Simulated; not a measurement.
# Mn4V2Ga2, PBE: a self-consistent calculation at fixed positions

Program: an electronic-structure code (development build), plane waves with its own PAW datasets. The cell is a slab in vacuum. It was generated, and needn't be a real material.

## Input

Lengths are in Å, energies in eV and positions fractional. Keys for the starting density, mixing and convergence are left out.

```yaml
crystal:
  lattice:
    - [4.232465, 0.0, 0.0]
    - [2.084155, 3.661105, 0.0]
    - [0.0, 0.0, 23.46345815]
  atoms:
    - { symbol: Mn, position: [0.517908, 0.52862, 0.47874766] }
    - { symbol: Mn, position: [0.831366, 0.847694, 0.63773456] }
    - { symbol: Mn, position: [0.861934, 0.873502, 0.40177957] }
    - { symbol: Mn, position: [0.18857, 0.172027, 0.55928919] }
    - { symbol: V, position: [0.530055, 0.549389, 0.36226544] }
    - { symbol: V, position: [0.84201, 0.867276, 0.51873806] }
    - { symbol: Ga, position: [0.191238, 0.206766, 0.44147714] }
    - { symbol: Ga, position: [0.490975, 0.524646, 0.59801968] }
kpoints:
  mp_grid: { grid: [5, 5, 1], shift: [0.0, 0.5, 0.0] }
magnetization:
  spin_polarized: false
scf:
  occupations: { method: fermi_dirac }
  lower_state_search: "off"
hamiltonian:
  pseudopotentials: { kind: paw }
  xc: pbe
efield:
  axis: 3
  dipole_correction: true
basis:
  ecutwfc: 420
```

## Result

- Free energy: -28979.4776 eV per cell, -3622.4347 eV per atom (its zero depends on the PAW datasets)
- Energy extrapolated to zero smearing: -28979.1926 eV per cell
- Valence electrons: 112
- k-points at the start of the run: 13
- Spin: not polarised

Electrons near each atom are the smooth valence density's integral over a sphere (radii in Å: Mn 1.40, V 1.40, Ga 1.40). The spheres may overlap, only waves up to 11 Å⁻¹ are summed, and the values aren't ionic charges.

| Atom | Electrons |
|---|---|
| Mn 1 | 14.56 |
| Mn 2 | 14.10 |
| Mn 3 | 14.50 |
| Mn 4 | 14.47 |
| V 5 | 11.81 |
| V 6 | 12.15 |
| Ga 7 | 12.23 |
| Ga 8 | 12.20 |

Long-wave Fourier components of the smooth valence density, as the integral over the cell of the density times exp(-iG·r), in electrons:

| h k l | d, Å | Re | Im |
|---|---|---|---|
| 0 0 1 | 23.463 | -94.2 | 0.68 |
| 0 0 2 | 11.732 | 51.1 | -0.65 |
| 0 0 3 | 7.821 | -6.44 | -0.29 |
| 0 0 4 | 5.866 | -19.3 | 1.60 |
| 0 0 5 | 4.693 | 20.5 | -2.38 |
| 0 0 6 | 3.911 | -6.77 | 2.07 |
| 1 0 0 | 3.678 | -4.41 | 9.18 |
| 0 1 0 | 3.661 | -0.90 | 11.2 |
| 1 1 0 | 3.650 | 5.37 | 7.36 |
| 1 0 1 | 3.634 | 2.22 | -1.38 |
| 1 0 -1 | 3.634 | 4.22 | -8.23 |
| 0 1 1 | 3.617 | -1.00 | -1.88 |
| 0 1 -1 | 3.617 | 1.66 | -10.9 |
| 1 1 1 | 3.607 | -7.92 | -9.37 |

This state isn't known to be the ground state. Spin polarisation was switched off, and a magnetic state may lie much lower.
